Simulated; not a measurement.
# Ta2Zr4, PBE: a self-consistent calculation at fixed positions

Program: an electronic-structure code (development build), plane waves with its own PAW datasets. The cell is a known structure type with other elements put in, then strained and with its atoms displaced. It was generated, and needn't be a real material.

## Input

Lengths are in Å, energies in eV and positions fractional. Keys for the starting density, mixing and convergence are left out.

```yaml
crystal:
  lattice:
    - [0.032376, 4.794387, 0.027732]
    - [5.948871, -2.357265, -0.02021]
    - [2.588619, -0.014324, -5.48321]
  atoms:
    - { symbol: Ta, position: [0.836751, 0.668854, 0.599597] }
    - { symbol: Ta, position: [0.200431, 0.377851, 0.368968] }
    - { symbol: Zr, position: [0.177699, 0.268735, 0.934764] }
    - { symbol: Zr, position: [0.854733, 0.668888, 0.13471] }
    - { symbol: Zr, position: [0.511402, 0.045279, 0.733347] }
    - { symbol: Zr, position: [0.464272, 0.969077, 0.248906] }
kpoints:
  mp_grid: { grid: [4, 4, 4], shift: [0.0, 0.0, 0.5] }
magnetization:
  spin_polarized: false
scf:
  occupations: { method: fermi_dirac }
  lower_state_search: "off"
hamiltonian:
  pseudopotentials: { kind: paw }
  xc: pbe
basis:
  ecutwfc: 420
```

## Result

- Free energy: -36596.0357 eV per cell, -6099.3393 eV per atom (its zero depends on the PAW datasets)
- Energy extrapolated to zero smearing: -36595.8675 eV per cell
- Valence electrons: 74
- k-points at the start of the run: 32
- Spin: not polarised

Electrons near each atom are the smooth valence density's integral over a sphere (radii in Å: Ta 1.40, Zr 1.40). The spheres may overlap, only waves up to 11 Å⁻¹ are summed, and the values aren't ionic charges.

| Atom | Electrons |
|---|---|
| Ta 1 | 10.85 |
| Ta 2 | 10.93 |
| Zr 3 | 9.99 |
| Zr 4 | 10.06 |
| Zr 5 | 9.90 |
| Zr 6 | 10.02 |

Long-wave Fourier components of the smooth valence density, as its integral over the cell times exp(-iG·r), in electrons:

| h k l | d, Å | Re | Im |
|---|---|---|---|
| 0 0 1 | 5.480 | -1.43 | -5.01 |
| 0 1 0 | 5.391 | 0.07 | -0.10 |
| 0 1 1 | 5.081 | 7.85 | -0.02 |
| 1 0 0 | 4.408 | -0.11 | -3.12 |
| 1 -1 0 | 4.353 | 2.39 | -4.97 |
| 1 -1 -1 | 3.761 | -1.53 | -0.14 |
| 1 0 1 | 3.749 | -3.38 | -4.30 |
| 0 1 -1 | 3.216 | 0.23 | -7.20 |
| 1 0 -1 | 3.189 | 5.46 | -0.91 |
| 1 -1 1 | 3.140 | 5.62 | 0.28 |
| 0 1 2 | 3.020 | 6.88 | -2.58 |
| 1 1 1 | 3.020 | -0.16 | -1.20 |
| 1 -2 -1 | 2.990 | 1.77 | 2.06 |
| 0 2 1 | 2.975 | 3.90 | -4.26 |

This state isn't known to be the ground state.
